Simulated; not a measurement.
# Cr4O6, a composed functional: a self-consistent calculation at fixed positions

Program: an electronic-structure code (development build), plane waves with its own PAW datasets. The cell is strained, with displaced atoms. It was generated, and needn't be a real material.

## Input

Lengths are in Å, energies in eV and positions fractional. Keys for the starting density, mixing and convergence are left out.

```yaml
crystal:
  lattice:
    - [2.432233, 4.275604, -0.004448]
    - [-2.504372, 4.317254, -0.030279]
    - [0.047639, -2.882597, 4.457381]
  atoms:
    - { symbol: Cr, position: [0.396145, 0.350532, 0.066723] }
    - { symbol: Cr, position: [0.144614, 0.138223, 0.473534] }
    - { symbol: Cr, position: [0.642936, 0.6558, 0.965989] }
    - { symbol: Cr, position: [0.883612, 0.814747, 0.580846] }
    - { symbol: O, position: [0.526074, 0.972073, 0.701029] }
    - { symbol: O, position: [0.227657, 0.558227, 0.746807] }
    - { symbol: O, position: [0.910234, 0.229842, 0.73116] }
    - { symbol: O, position: [0.458701, 0.064222, 0.289454] }
    - { symbol: O, position: [0.75242, 0.432279, 0.275675] }
    - { symbol: O, position: [0.096954, 0.723752, 0.269413] }
kpoints:
  mp_grid: { grid: [5, 5, 4], shift: [0.5, 0.5, 0.5] }
magnetization:
  spin_polarized: false
scf:
  occupations: { method: fermi_dirac }
  lower_state_search: "off"
hamiltonian:
  pseudopotentials: { kind: paw }
  xc:
    exchange: { pbe: { weight: 1.0, kappa: 1.007, mu: 0.2421 } }
    correlation: pbe
basis:
  ecutwfc: 420
```

## Result

- Free energy: -16966.8548 eV per cell, -1696.6855 eV per atom (its zero depends on the PAW datasets)
- Energy extrapolated to zero smearing: -16966.6400 eV per cell
- Valence electrons: 92
- k-points at the start of the run: 50
- Spin: not polarised

Electrons near each atom are the smooth valence density's integral over a sphere (radii in Å: Cr 1.40, O 0.95). The spheres may overlap, only waves up to 11 Å⁻¹ are summed, and the values aren't ionic charges.

| Atom | Electrons |
|---|---|
| Cr 1 | 14.52 |
| Cr 2 | 15.05 |
| Cr 3 | 13.68 |
| Cr 4 | 15.16 |
| O 5 | 5.87 |
| O 6 | 5.89 |
| O 7 | 5.74 |
| O 8 | 5.69 |
| O 9 | 5.85 |
| O 10 | 5.75 |

Long-wave Fourier components of the smooth valence density, as its integral over the cell times exp(-iG·r), in electrons:

| h k l | d, Å | Re | Im |
|---|---|---|---|
| 0 0 1 | 4.446 | -4.74 | 1.35 |
| 1 1 -1 | 4.099 | 4.07 | 3.33 |
| 0 1 0 | 4.087 | -1.01 | 0.49 |
| 1 0 0 | 4.055 | -1.37 | -0.04 |
| 0 1 -1 | 3.642 | -15.3 | -2.84 |
| 1 1 0 | 3.598 | -10.2 | 1.70 |
| 1 0 -1 | 3.575 | -18.4 | -1.82 |
| 1 1 -2 | 2.644 | -24.0 | -8.35 |
| 1 0 1 | 2.630 | -26.2 | 7.44 |
| 0 1 1 | 2.621 | -25.4 | 3.64 |
| 1 2 -1 | 2.495 | 22.2 | 3.33 |
| 1 -1 0 | 2.468 | 16.8 | -5.86 |
| 2 1 -1 | 2.459 | 21.6 | -1.07 |
| 0 1 -2 | 2.282 | -0.38 | 1.72 |

This state isn't known to be the ground state.
